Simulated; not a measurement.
# Ce2Pb6, r2SCAN: a self-consistent calculation at fixed positions

Program: an electronic-structure code (development build), plane waves with its own PAW datasets. The cell is strained, with displaced atoms. It was generated, and needn't be a real material.

## Input

Lengths are in Å, energies in eV and positions fractional. Keys for the starting density, mixing and convergence are left out.

```yaml
crystal:
  lattice:
    - [9.818053, -0.040788, -0.010533]
    - [-0.020394, 4.925828, -0.005848]
    - [-0.005267, -0.005848, 4.895128]
  atoms:
    - { symbol: Ce, position: [0.025523, 0.083027, 0.953893] }
    - { symbol: Ce, position: [0.466642, 0.017399, 0.010977] }
    - { symbol: Pb, position: [0.001269, 0.45224, 0.551621] }
    - { symbol: Pb, position: [0.488173, 0.606803, 0.494908] }
    - { symbol: Pb, position: [0.244982, 0.087999, 0.466539] }
    - { symbol: Pb, position: [0.755398, 0.94138, 0.545945] }
    - { symbol: Pb, position: [0.248407, 0.527329, 0.99304] }
    - { symbol: Pb, position: [0.743647, 0.539749, 0.978967] }
kpoints:
  mp_grid: { grid: [2, 4, 4], shift: [0.5, 0.0, 0.5] }
magnetization:
  spin_polarized: false
scf:
  occupations: { method: cold, width: 0.0184 }
  lower_state_search: standard
hamiltonian:
  pseudopotentials: { kind: paw }
  xc: r2scan
basis:
  ecutwfc: 500
```

## Result

- Free energy: -84705.5422 eV per cell, -10588.1928 eV per atom (its zero depends on the PAW datasets)
- Energy extrapolated to zero smearing: -84705.5423 eV per cell
- Valence electrons: 108
- k-points at the start of the run: 16
- Spin: not polarised

Electrons near each atom are the smooth valence density's integral over a sphere (radii in Å: Ce 1.40, Pb 1.40). The spheres may overlap, only waves up to 11 Å⁻¹ are summed, and the values aren't ionic charges.

| Atom | Electrons |
|---|---|
| Ce 1 | 9.43 |
| Ce 2 | 9.32 |
| Pb 3 | 12.21 |
| Pb 4 | 12.11 |
| Pb 5 | 12.18 |
| Pb 6 | 12.08 |
| Pb 7 | 12.16 |
| Pb 8 | 12.05 |

Long-wave Fourier components of the smooth valence density, as its integral over the cell times exp(-iG·r), in electrons:

| h k l | d, Å | Re | Im |
|---|---|---|---|
| 1 0 0 | 9.818 | 0.61 | -5.08 |
| 0 1 0 | 4.926 | -5.67 | 1.32 |
| 2 0 0 | 4.909 | -6.66 | 1.15 |
| 0 0 1 | 4.895 | -4.73 | 7.56 |
| 1 -1 0 | 4.417 | 8.34 | 11.5 |
| 1 1 0 | 4.388 | -11.8 | -13.3 |
| 1 0 -1 | 4.385 | 5.00 | -7.97 |
| 1 0 1 | 4.377 | -6.30 | 4.36 |
| 2 -1 0 | 3.492 | -2.04 | 3.46 |
| 0 1 -1 | 3.476 | -6.67 | 0.89 |
| 2 0 -1 | 3.470 | -7.64 | -2.98 |
| 0 1 1 | 3.468 | -7.32 | -3.26 |
| 2 1 0 | 3.463 | -5.70 | -1.79 |
| 2 0 1 | 3.462 | -6.45 | 0.10 |

This state isn't known to be the ground state.
